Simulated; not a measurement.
# O12Re2Bi2Ba4, PBE: a self-consistent calculation at fixed positions

Program: an electronic-structure code (development build), plane waves with its own PAW datasets. The cell is a slab in vacuum. It was generated, and needn't be a real material.

## Input

Lengths are in Å, energies in eV and positions fractional. Keys for the starting density, mixing and convergence are left out.

```yaml
crystal:
  lattice:
    - [6.073537, 0.0, 0.0]
    - [3.191804, -5.061226, 0.0]
    - [0.0, 0.0, 17.780368]
  atoms:
    - { symbol: O, position: [0.269836, 0.818734, 0.033892] }
    - { symbol: O, position: [0.596491, 0.120779, 0.290956] }
    - { symbol: O, position: [0.778352, 0.29066, 0.036091] }
    - { symbol: O, position: [0.124316, 0.619459, 0.294352] }
    - { symbol: O, position: [0.954801, 0.46436, 0.16844] }
    - { symbol: O, position: [0.249044, 0.790381, 0.43253] }
    - { symbol: O, position: [0.433989, 0.979331, 0.161321] }
    - { symbol: O, position: [0.741059, 0.294221, 0.420902] }
    - { symbol: O, position: [0.43759, 0.459272, 0.168216] }
    - { symbol: O, position: [0.751767, 0.804273, 0.428126] }
    - { symbol: O, position: [0.777739, 0.81533, 0.033998] }
    - { symbol: O, position: [0.08541, 0.147002, 0.298115] }
    - { symbol: Re, position: [0.271345, 0.324757, 0.231401] }
    - { symbol: Re, position: [0.560158, 0.632406, 0.49188] }
    - { symbol: Bi, position: [0.632543, 0.597862, 0.102771] }
    - { symbol: Bi, position: [0.927114, 0.970043, 0.366807] }
    - { symbol: Ba, position: [0.292823, 0.260814, 0.032437] }
    - { symbol: Ba, position: [0.60089, 0.625637, 0.29293] }
    - { symbol: Ba, position: [0.942111, 0.974584, 0.165917] }
    - { symbol: Ba, position: [0.255904, 0.297258, 0.424768] }
kpoints:
  mp_grid: { grid: [4, 4, 1], shift: [0.5, 0.0, 0.0] }
magnetization:
  spin_polarized: false
scf:
  occupations: { method: fermi_dirac }
  lower_state_search: "off"
hamiltonian:
  pseudopotentials: { kind: paw }
  xc: pbe
basis:
  ecutwfc: 420
```

## Result

- Free energy: -77130.9121 eV per cell, -3856.5456 eV per atom (its zero depends on the PAW datasets)
- Energy extrapolated to zero smearing: -77130.5953 eV per cell
- Valence electrons: 172
- k-points at the start of the run: 8
- Spin: not polarised

Electrons near each atom are the smooth valence density's integral over a sphere (radii in Å: O 0.95, Re 1.40, Bi 1.40, Ba 1.40). The spheres may overlap, only waves up to 11 Å⁻¹ are summed, and the values aren't ionic charges.

| Atom | Electrons |
|---|---|
| O 1 | 5.46 |
| O 2 | 5.72 |
| O 3 | 5.59 |
| O 4 | 5.78 |
| O 5 | 5.76 |
| O 6 | 5.75 |
| O 7 | 5.64 |
| O 8 | 5.75 |
| O 9 | 5.74 |
| O 10 | 5.61 |
| O 11 | 5.46 |
| O 12 | 5.66 |
| Re 13 | 14.15 |
| Re 14 | 13.52 |
| Bi 15 | 13.23 |
| Bi 16 | 13.46 |
| Ba 17 | 7.34 |
| Ba 18 | 7.40 |
| Ba 19 | 7.40 |
| Ba 20 | 7.37 |

Long-wave Fourier components of the smooth valence density, as its integral over the cell times exp(-iG·r), in electrons:

| h k l | d, Å | Re | Im |
|---|---|---|---|
| 0 0 1 | 17.780 | -2.24 | -103 |
| 0 0 2 | 8.890 | 7.31 | -0.31 |
| 0 0 3 | 5.927 | -2.05 | -31.3 |
| 1 1 0 | 5.278 | 4.47 | -7.60 |
| 1 0 0 | 5.137 | -10.8 | 4.66 |
| 0 1 0 | 5.061 | -8.59 | 3.98 |
| 1 1 1 | 5.060 | -5.77 | -0.87 |
| 1 1 -1 | 5.060 | -15.6 | -3.84 |
| 1 0 1 | 4.935 | -4.34 | -3.11 |
| 1 0 -1 | 4.935 | 1.10 | -1.79 |
| 0 1 1 | 4.868 | -9.90 | -4.52 |
| 0 1 -1 | 4.868 | 2.55 | -9.97 |
| 1 1 2 | 4.538 | -2.84 | -9.91 |
| 1 1 -2 | 4.538 | 25.4 | -29.4 |

This state isn't known to be the ground state.
